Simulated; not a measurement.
# Ce2O2Br2, r2SCAN: a self-consistent calculation at fixed positions

Program: an electronic-structure code (development build), plane waves with its own PAW datasets. The cell is a known structure type with other elements put in, at an estimated volume. It was generated, and needn't be a real material.

## Input

Lengths are in Å, energies in eV and positions fractional. Keys for the starting density, mixing and convergence are left out.

```yaml
crystal:
  lattice:
    - [4.12960809, 0.0, 0.0]
    - [0.0, 4.12960809, 0.0]
    - [0.0, 0.0, 6.97013914]
  atoms:
    - { symbol: Ce, position: [0.0, 0.5, 0.17] }
    - { symbol: Ce, position: [0.5, 0.0, 0.83] }
    - { symbol: O, position: [0.0, 0.0, 0.0] }
    - { symbol: O, position: [0.5, 0.5, 0.0] }
    - { symbol: Br, position: [0.0, 0.5, 0.63] }
    - { symbol: Br, position: [0.5, 0.0, 0.37] }
kpoints:
  mp_grid: { grid: [4, 4, 3], shift: [0.0, 0.0, 0.5] }
magnetization:
  spin_polarized: false
scf:
  occupations: { method: fermi_dirac }
  lower_state_search: standard
hamiltonian:
  pseudopotentials: { kind: paw }
  xc: r2scan
basis:
  ecutwfc: 500
```

## Result

- Free energy: -19915.3156 eV per cell, -3319.2193 eV per atom (its zero depends on the PAW datasets)
- Energy extrapolated to zero smearing: -19915.0537 eV per cell
- Valence electrons: 50
- k-points at the start of the run: 12
- Spin: not polarised

Electrons near each atom are the smooth valence density's integral over a sphere (radii in Å: Ce 1.40, O 0.95, Br 1.40). The spheres may overlap, only waves up to 11 Å⁻¹ are summed, and the values aren't ionic charges.

| Atom | Electrons |
|---|---|
| Ce 1 | 9.32 |
| Ce 2 | 9.32 |
| O 3 | 5.74 |
| O 4 | 5.74 |
| Br 5 | 6.19 |
| Br 6 | 6.19 |

Long-wave Fourier components of the smooth valence density, as its integral over the cell times exp(-iG·r), in electrons:

| h k l | d, Å | Re | Im |
|---|---|---|---|
| 0 0 1 | 6.970 | 12.7 | 0.00 |
| 0 1 1 | 3.553 | 0.00 | 4.75 |
| 0 1 -1 | 3.553 | 0.00 | -4.75 |
| 1 0 1 | 3.553 | 0.00 | -4.75 |
| 1 0 -1 | 3.553 | 0.00 | 4.75 |
| 0 0 2 | 3.485 | 3.34 | 0.00 |
| 1 1 0 | 2.920 | -5.28 | 0.00 |
| 1 -1 0 | 2.920 | -5.28 | 0.00 |
| 1 1 1 | 2.693 | 8.01 | 0.00 |
| 1 1 -1 | 2.693 | 8.01 | 0.00 |
| 1 -1 1 | 2.693 | 8.01 | 0.00 |
| 1 -1 -1 | 2.693 | 8.01 | 0.00 |
| 0 1 2 | 2.663 | 0.00 | 10.8 |
| 0 1 -2 | 2.663 | 0.00 | -10.8 |

This state isn't known to be the ground state.
